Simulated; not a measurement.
# O2SNd2, RPBE: a self-consistent calculation at fixed positions

Program: an electronic-structure code (development build), plane waves with its own PAW datasets. The cell is a slab in vacuum. It was generated, and needn't be a real material.

## Input

Lengths are in Å, energies in eV and positions fractional. Keys for the starting density, mixing and convergence are left out.

```yaml
crystal:
  lattice:
    - [3.943422, 0.0, 0.0]
    - [-0.133215, -7.039839, 0.0]
    - [0.0, 0.0, 14.627388]
  atoms:
    - { symbol: O, position: [0.234367, 0.645872, 0.041745] }
    - { symbol: O, position: [0.23932, 0.345053, 0.207711] }
    - { symbol: S, position: [0.74726, 0.988696, 0.123541] }
    - { symbol: Nd, position: [0.256651, 0.276167, 0.043337] }
    - { symbol: Nd, position: [0.226659, 0.696014, 0.198507] }
kpoints:
  mp_grid: { grid: [5, 3, 1], shift: [0.0, 0.0, 0.0] }
magnetization:
  spin_polarized: false
scf:
  occupations: { method: fermi_dirac }
  lower_state_search: "off"
hamiltonian:
  pseudopotentials: { kind: paw }
  xc: rpbe
basis:
  ecutwfc: 420
```

## Result

- Free energy: -16725.1423 eV per cell, -3345.0285 eV per atom (its zero depends on the PAW datasets)
- Energy extrapolated to zero smearing: -16724.4854 eV per cell
- Valence electrons: 46
- k-points at the start of the run: 8
- Spin: not polarised

Electrons near each atom are the smooth valence density's integral over a sphere (radii in Å: O 0.95, S 1.32, Nd 1.40). The spheres may overlap, only waves up to 11 Å⁻¹ are summed, and the values aren't ionic charges.

| Atom | Electrons |
|---|---|
| O 1 | 5.44 |
| O 2 | 5.43 |
| S 3 | 5.18 |
| Nd 4 | 11.42 |
| Nd 5 | 11.47 |

Long-wave Fourier components of the smooth valence density, as its integral over the cell times exp(-iG·r), in electrons:

| h k l | d, Å | Re | Im |
|---|---|---|---|
| 0 0 1 | 14.627 | 28.8 | -27.8 |
| 0 0 2 | 7.314 | 0.81 | -24.8 |
| 0 1 0 | 7.040 | -7.35 | -0.33 |
| 0 1 1 | 6.343 | -0.07 | 0.99 |
| 0 1 -1 | 6.343 | -7.09 | -7.99 |
| 0 1 2 | 5.072 | 1.89 | -6.40 |
| 0 1 -2 | 5.072 | 0.32 | -9.54 |
| 0 0 3 | 4.876 | -4.64 | -5.08 |
| 0 1 3 | 4.008 | -6.15 | -10.1 |
| 0 1 -3 | 4.008 | 3.38 | -3.67 |
| 1 0 0 | 3.943 | 1.70 | -23.7 |
| 1 0 1 | 3.807 | -13.2 | -15.8 |
| 1 0 -1 | 3.807 | 14.4 | -12.9 |
| 0 0 4 | 3.657 | 7.57 | 0.52 |

This state isn't known to be the ground state.
